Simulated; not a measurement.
# Tb2Ge2, r2SCAN +U: a self-consistent calculation at fixed positions

Program: an electronic-structure code (development build), plane waves with its own PAW datasets. The cell is strained, with displaced atoms. It was generated, and needn't be a real material.

## Input

Lengths are in Å, energies in eV and positions fractional. Keys for the starting density, mixing and convergence are left out.

```yaml
crystal:
  lattice:
    - [4.384575, -0.055192, -0.052606]
    - [2.261092, -5.318392, -0.109431]
    - [0.048173, -0.061062, -4.090605]
  atoms:
    - { symbol: Tb, position: [0.137349, 0.736562, 0.739885] }
    - { symbol: Tb, position: [0.866356, 0.283038, 0.235975] }
    - { symbol: Ge, position: [0.441874, 0.15181, 0.772072] }
    - { symbol: Ge, position: [0.573781, 0.840595, 0.229197] }
kpoints:
  mp_grid: { grid: [5, 4, 5], shift: [0.5, 0.0, 0.0] }
magnetization:
  spin_polarized: false
scf:
  occupations: { method: fermi_dirac }
hamiltonian:
  pseudopotentials: { kind: paw }
  xc: r2scan
  hubbard:
    projectors: all-electron-ortho-atomic
    sites: [{ species: Tb, l: f, u_eff: 2.4 }]
basis:
  ecutwfc: 500
```

## Result

- Free energy: -28511.0016 eV per cell, -7127.7504 eV per atom (its zero depends on the PAW datasets)
- Energy extrapolated to zero smearing: -28510.9048 eV per cell
- Valence electrons: 66
- k-points at the start of the run: 51
- Spin: not polarised

Electrons near each atom are the smooth valence density's integral over a sphere (radii in Å: Tb 1.40, Ge 1.40). The spheres may overlap, only waves up to 11 Å⁻¹ are summed, and the values aren't ionic charges.

| Atom | Electrons |
|---|---|
| Tb 1 | 16.76 |
| Tb 2 | 16.74 |
| Ge 3 | 13.10 |
| Ge 4 | 13.11 |

Eigenvalues of the Hubbard occupation matrices (for one spin):

- Tb 1 4f: 0.03 0.04 0.06 1.00 1.00 1.00 1.00
- Tb 2 4f: 0.04 0.04 0.06 1.00 1.00 1.00 1.00

Long-wave Fourier components of the smooth valence density, as its integral over the cell times exp(-iG·r), in electrons:

| h k l | d, Å | Re | Im |
|---|---|---|---|
| 0 1 0 | 5.288 | 9.11 | 0.61 |
| 0 0 1 | 4.088 | 3.40 | 0.02 |
| 1 1 0 | 4.085 | -0.90 | -0.85 |
| 1 0 0 | 4.013 | -2.11 | 0.80 |
| 0 1 1 | 3.283 | -6.02 | 0.02 |
| 0 1 -1 | 3.188 | 8.41 | -3.70 |
| 1 1 1 | 2.939 | -29.4 | 0.32 |
| 1 0 1 | 2.878 | 22.1 | 0.80 |
| 1 0 -1 | 2.850 | -26.2 | 1.87 |
| 1 1 -1 | 2.843 | 24.6 | -2.68 |
| 1 2 0 | 2.781 | -18.6 | 2.47 |
| 1 -1 0 | 2.714 | -20.9 | -0.66 |
| 0 2 0 | 2.644 | -26.6 | 2.11 |
| 1 2 1 | 2.342 | -26.3 | 0.68 |

This state isn't known to be the ground state.
